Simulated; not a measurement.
# K2AgF6Mo, PBE: a self-consistent calculation at fixed positions

Program: an electronic-structure code (development build), plane waves with its own PAW datasets. The cell is disordered. It was generated, and needn't be a real material.

## Input

Lengths are in Å, energies in eV and positions fractional. Keys for the starting density, mixing and convergence are left out.

```yaml
crystal:
  lattice:
    - [5.780702, -0.673281, 0.185785]
    - [-0.428732, 4.597441, -0.640162]
    - [-0.312064, 0.574648, 6.512486]
  atoms:
    - { symbol: K, position: [0.511684, 0.770967, 0.980503] }
    - { symbol: K, position: [0.675175, 0.035661, 0.491354] }
    - { symbol: Ag, position: [0.078619, 0.636535, 0.50734] }
    - { symbol: F, position: [0.175753, 0.897767, 0.22009] }
    - { symbol: F, position: [0.874297, 0.560155, 0.148786] }
    - { symbol: F, position: [0.135089, 0.147602, 0.41173] }
    - { symbol: F, position: [0.489647, 0.492736, 0.611116] }
    - { symbol: F, position: [0.540294, 0.486623, 0.322167] }
    - { symbol: F, position: [0.779235, 0.420565, 0.816649] }
    - { symbol: Mo, position: [0.165679, 0.172964, 0.77571] }
kpoints:
  mp_grid: { grid: [3, 4, 3], shift: [0.0, 0.0, 0.0] }
magnetization:
  spin_polarized: false
scf:
  occupations: { method: tetrahedron }
  lower_state_search: "off"
hamiltonian:
  pseudopotentials: { kind: paw }
  xc: pbe
basis:
  ecutwfc: 420
```

## Result

- Free energy: -20461.2031 eV per cell, -2046.1203 eV per atom (its zero depends on the PAW datasets)
- Valence electrons: 93
- k-points at the start of the run: 19
- Spin: not polarised

Electrons near each atom are the smooth valence density's integral over a sphere (radii in Å: K 1.40, Ag 1.40, F 0.96, Mo 1.40). The spheres may overlap, only waves up to 11 Å⁻¹ are summed, and the values aren't ionic charges.

| Atom | Electrons |
|---|---|
| K 1 | 7.86 |
| K 2 | 7.87 |
| Ag 3 | 17.83 |
| F 4 | 6.60 |
| F 5 | 6.54 |
| F 6 | 6.60 |
| F 7 | 6.58 |
| F 8 | 6.57 |
| F 9 | 6.58 |
| Mo 10 | 12.02 |

Long-wave Fourier components of the smooth valence density, as its integral over the cell times exp(-iG·r), in electrons:

| h k l | d, Å | Re | Im |
|---|---|---|---|
| 0 0 1 | 6.534 | -21.1 | 1.89 |
| 1 0 0 | 5.689 | 10.0 | -8.96 |
| 0 1 0 | 4.552 | -13.6 | 5.07 |
| 1 0 -1 | 4.370 | -9.57 | 9.19 |
| 1 0 1 | 4.216 | -7.72 | 7.40 |
| 1 -1 0 | 3.989 | 1.89 | -11.8 |
| 0 1 -1 | 3.830 | -7.44 | 2.31 |
| 0 1 1 | 3.647 | 16.1 | -1.52 |
| 1 -1 1 | 3.436 | -5.42 | 3.54 |
| 1 -1 -1 | 3.374 | 10.4 | -2.81 |
| 0 0 2 | 3.267 | 5.10 | 3.60 |
| 1 1 0 | 3.236 | 2.20 | -10.1 |
| 1 1 -1 | 2.969 | -7.92 | -18.4 |
| 1 0 -2 | 2.878 | -0.81 | 3.16 |

This state isn't known to be the ground state.
